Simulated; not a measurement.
# Br2F6Rb2Ga2Be, r2SCAN: a self-consistent calculation at fixed positions

Program: an electronic-structure code (development build), plane waves with its own PAW datasets. The cell is a crystal's, with a point defect. It was generated, and needn't be a real material.

## Input

Lengths are in Å, energies in eV and positions fractional. Keys for the starting density, mixing and convergence are left out.

```yaml
crystal:
  lattice:
    - [7.927228, 0.034826, 0.0203]
    - [-1.060691, 4.317615, 0.017909]
    - [-3.111592, -2.386036, 8.012088]
  atoms:
    - { symbol: Br, position: [0.79492, 0.469009, 0.071283] }
    - { symbol: Br, position: [0.251758, 0.59178, 0.923249] }
    - { symbol: F, position: [0.467739, 0.430641, 0.316138] }
    - { symbol: F, position: [0.54574, 0.588657, 0.648578] }
    - { symbol: Rb, position: [0.665196, 0.037573, 0.336981] }
    - { symbol: Rb, position: [0.3142, 0.994347, 0.659108] }
    - { symbol: Ga, position: [0.158514, 0.320823, 0.211718] }
    - { symbol: Ga, position: [0.835026, 0.698965, 0.786699] }
    - { symbol: F, position: [0.145598, 0.306874, 0.416638] }
    - { symbol: F, position: [0.889986, 0.774337, 0.581916] }
    - { symbol: F, position: [0.211977, 0.735542, 0.304784] }
    - { symbol: F, position: [0.795907, 0.269981, 0.680773] }
    - { symbol: Be, position: [0.962346, 0.238886, 0.922957] }
kpoints:
  mp_grid: { grid: [3, 4, 3], shift: [0.5, 0.5, 0.5] }
magnetization:
  spin_polarized: false
scf:
  occupations: { method: methfessel_paxton, width: 0.0678 }
  lower_state_search: "off"
hamiltonian:
  pseudopotentials: { kind: paw }
  xc: r2scan
basis:
  ecutwfc: 500
```

## Result

- Free energy: -24681.6782 eV per cell, -1898.5906 eV per atom (its zero depends on the PAW datasets)
- Energy extrapolated to zero smearing: -24681.6782 eV per cell
- Valence electrons: 102
- k-points at the start of the run: 18
- Spin: not polarised

Electrons near each atom are the smooth valence density's integral over a sphere (radii in Å: Br 1.40, F 0.96, Rb 1.40, Ga 1.40, Be 1.31). The spheres may overlap, only waves up to 11 Å⁻¹ are summed, and the values aren't ionic charges.

| Atom | Electrons |
|---|---|
| Br 1 | 6.02 |
| Br 2 | 6.04 |
| F 3 | 6.66 |
| F 4 | 6.66 |
| Rb 5 | 7.47 |
| Rb 6 | 7.46 |
| Ga 7 | 12.36 |
| Ga 8 | 12.08 |
| F 9 | 6.70 |
| F 10 | 6.66 |
| F 11 | 6.76 |
| F 12 | 6.70 |
| Be 13 | 1.58 |

Long-wave Fourier components of the smooth valence density, as its integral over the cell times exp(-iG·r), in electrons:

| h k l | d, Å | Re | Im |
|---|---|---|---|
| 0 0 1 | 8.031 | -14.3 | -0.20 |
| 1 0 0 | 7.045 | 8.32 | -0.72 |
| 1 0 -1 | 6.848 | 28.9 | -1.69 |
| 1 0 1 | 4.473 | -17.9 | 1.86 |
| 1 0 -2 | 4.323 | -6.26 | 1.78 |
| 1 -1 0 | 4.211 | 9.07 | 2.06 |
| 0 1 -1 | 4.196 | 12.7 | -3.31 |
| 0 1 0 | 4.151 | -17.7 | 1.19 |
| 0 0 2 | 4.016 | -25.6 | -1.45 |
| 2 0 -1 | 3.851 | 24.8 | 3.94 |
| 1 -1 1 | 3.794 | 13.8 | 2.59 |
| 1 -1 -1 | 3.668 | -25.1 | -2.75 |
| 2 0 0 | 3.522 | -20.5 | 0.99 |
| 1 1 -1 | 3.442 | -11.2 | -2.80 |

This state isn't known to be the ground state.
